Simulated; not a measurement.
# F6HgPt, a composed functional: a self-consistent calculation at fixed positions

Program: an electronic-structure code (development build), plane waves with its own PAW datasets. The cell is a known structure type with other elements put in, then strained and with its atoms displaced. It was generated, and needn't be a real material.

## Input

Lengths are in Å, energies in eV and positions fractional. Keys for the starting density, mixing and convergence are left out.

```yaml
crystal:
  lattice:
    - [5.212933, -0.057987, -0.086748]
    - [-2.656685, 4.240597, 0.043286]
    - [-2.705824, 1.432764, 4.996039]
  atoms:
    - { symbol: F, position: [0.309141, 0.106367, 0.813151] }
    - { symbol: F, position: [0.910287, 0.354069, 0.818719] }
    - { symbol: F, position: [0.582862, 0.729302, 0.814153] }
    - { symbol: F, position: [0.763589, 0.930519, 0.210265] }
    - { symbol: F, position: [0.085957, 0.619085, 0.212092] }
    - { symbol: F, position: [0.297358, 0.203866, 0.195349] }
    - { symbol: Hg, position: [0.481936, 0.515849, 0.516056] }
    - { symbol: Pt, position: [0.999408, 0.982628, 0.008454] }
kpoints:
  mp_grid: { grid: [4, 5, 4], shift: [0.0, 0.5, 0.5] }
magnetization:
  spin_polarized: false
scf:
  occupations: { method: fermi_dirac }
  lower_state_search: "off"
hamiltonian:
  pseudopotentials: { kind: paw }
  xc: { exchange: { rpbe: 0.13, slater: 0.87 }, correlation: lyp }
basis:
  ecutwfc: 420
```

## Result

- Free energy: -30377.8927 eV per cell, -3797.2366 eV per atom (its zero depends on the PAW datasets)
- Energy extrapolated to zero smearing: -30377.8888 eV per cell
- Valence electrons: 80
- k-points at the start of the run: 40
- Spin: not polarised

Electrons near each atom are the smooth valence density's integral over a sphere (radii in Å: F 0.96, Hg 1.40, Pt 1.40). The spheres may overlap, only waves up to 11 Å⁻¹ are summed, and the values aren't ionic charges.

| Atom | Electrons |
|---|---|
| F 1 | 6.65 |
| F 2 | 6.73 |
| F 3 | 6.74 |
| F 4 | 6.65 |
| F 5 | 6.79 |
| F 6 | 7.15 |
| Hg 7 | 18.53 |
| Pt 8 | 19.16 |

Long-wave Fourier components of the smooth valence density, as its integral over the cell times exp(-iG·r), in electrons:

| h k l | d, Å | Re | Im |
|---|---|---|---|
| 0 0 1 | 4.951 | 11.0 | 0.13 |
| 1 -1 -1 | 4.320 | -0.16 | -2.93 |
| 1 0 0 | 4.174 | -0.31 | -3.95 |
| 0 1 0 | 4.052 | 1.05 | 1.25 |
| 1 0 -1 | 3.824 | 29.9 | 9.03 |
| 1 -1 0 | 3.787 | 28.4 | 3.51 |
| 0 1 1 | 3.662 | 30.2 | -5.79 |
| 1 -1 -2 | 2.899 | 21.1 | 5.52 |
| 1 0 1 | 2.795 | 18.8 | -6.24 |
| 0 1 -1 | 2.786 | 19.3 | 2.31 |
| 2 -1 -1 | 2.605 | 6.37 | 4.14 |
| 1 -2 -1 | 2.495 | 5.44 | 3.06 |
| 1 0 -2 | 2.492 | -0.56 | 1.42 |
| 0 0 2 | 2.475 | -3.11 | -0.02 |

This state isn't known to be the ground state.
